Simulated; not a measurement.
# Hf2Si2Se2, a composed functional: a self-consistent calculation at fixed positions

Program: an electronic-structure code (development build), plane waves with its own PAW datasets. The cell is a known structure type with other elements put in, at an estimated volume. It was generated, and needn't be a real material.

## Input

Lengths are in Å, energies in eV and positions fractional. Keys for the starting density, mixing and convergence are left out.

```yaml
crystal:
  lattice:
    - [3.552643, 0.0, 0.0]
    - [0.0, 3.552643, 0.0]
    - [0.0, 0.0, 9.418859]
  atoms:
    - { symbol: Hf, position: [0.0, 0.5, 0.217] }
    - { symbol: Hf, position: [0.5, 0.0, 0.783] }
    - { symbol: Si, position: [0.0, 0.0, 0.0] }
    - { symbol: Si, position: [0.5, 0.5, 0.0] }
    - { symbol: Se, position: [0.0, 0.5, 0.645] }
    - { symbol: Se, position: [0.5, 0.0, 0.355] }
kpoints:
  mp_grid: { grid: [5, 5, 2], shift: [0.5, 0.5, 0.0] }
magnetization:
  spin_polarized: false
scf:
  occupations: { method: fermi_dirac, width: 0.0455 }
  lower_state_search: "off"
hamiltonian:
  pseudopotentials: { kind: paw }
  xc: { exchange: r2scan, correlation: pbe }
basis:
  ecutwfc: 500
```

## Result

- Free energy: -43701.9335 eV per cell, -7283.6556 eV per atom (its zero depends on the PAW datasets)
- Energy extrapolated to zero smearing: -43701.9282 eV per cell
- Valence electrons: 92
- k-points at the start of the run: 12
- Spin: not polarised

Electrons near each atom are the smooth valence density's integral over a sphere (radii in Å: Hf 1.40, Si 1.40, Se 1.40). The spheres may overlap, only waves up to 11 Å⁻¹ are summed, and the values aren't ionic charges.

| Atom | Electrons |
|---|---|
| Hf 1 | 23.93 |
| Hf 2 | 23.93 |
| Si 3 | 3.78 |
| Si 4 | 3.78 |
| Se 5 | 15.14 |
| Se 6 | 15.14 |

Long-wave Fourier components of the smooth valence density, as its integral over the cell times exp(-iG·r), in electrons:

| h k l | d, Å | Re | Im |
|---|---|---|---|
| 0 0 1 | 9.419 | -1.51 | 0.00 |
| 0 0 2 | 4.709 | -41.3 | 0.00 |
| 0 1 1 | 3.324 | 0.00 | 17.7 |
| 0 1 -1 | 3.324 | 0.00 | -17.7 |
| 1 0 1 | 3.324 | 0.00 | -17.7 |
| 1 0 -1 | 3.324 | 0.00 | 17.7 |
| 0 0 3 | 3.140 | 1.91 | 0.00 |
| 0 1 2 | 2.836 | 0.00 | 34.0 |
| 0 1 -2 | 2.836 | 0.00 | -34.0 |
| 1 0 2 | 2.836 | 0.00 | -34.0 |
| 1 0 -2 | 2.836 | 0.00 | 34.0 |
| 1 1 0 | 2.512 | -48.3 | 0.00 |
| 1 -1 0 | 2.512 | -48.3 | 0.00 |
| 1 1 1 | 2.427 | 6.20 | 0.00 |

This state isn't known to be the ground state.
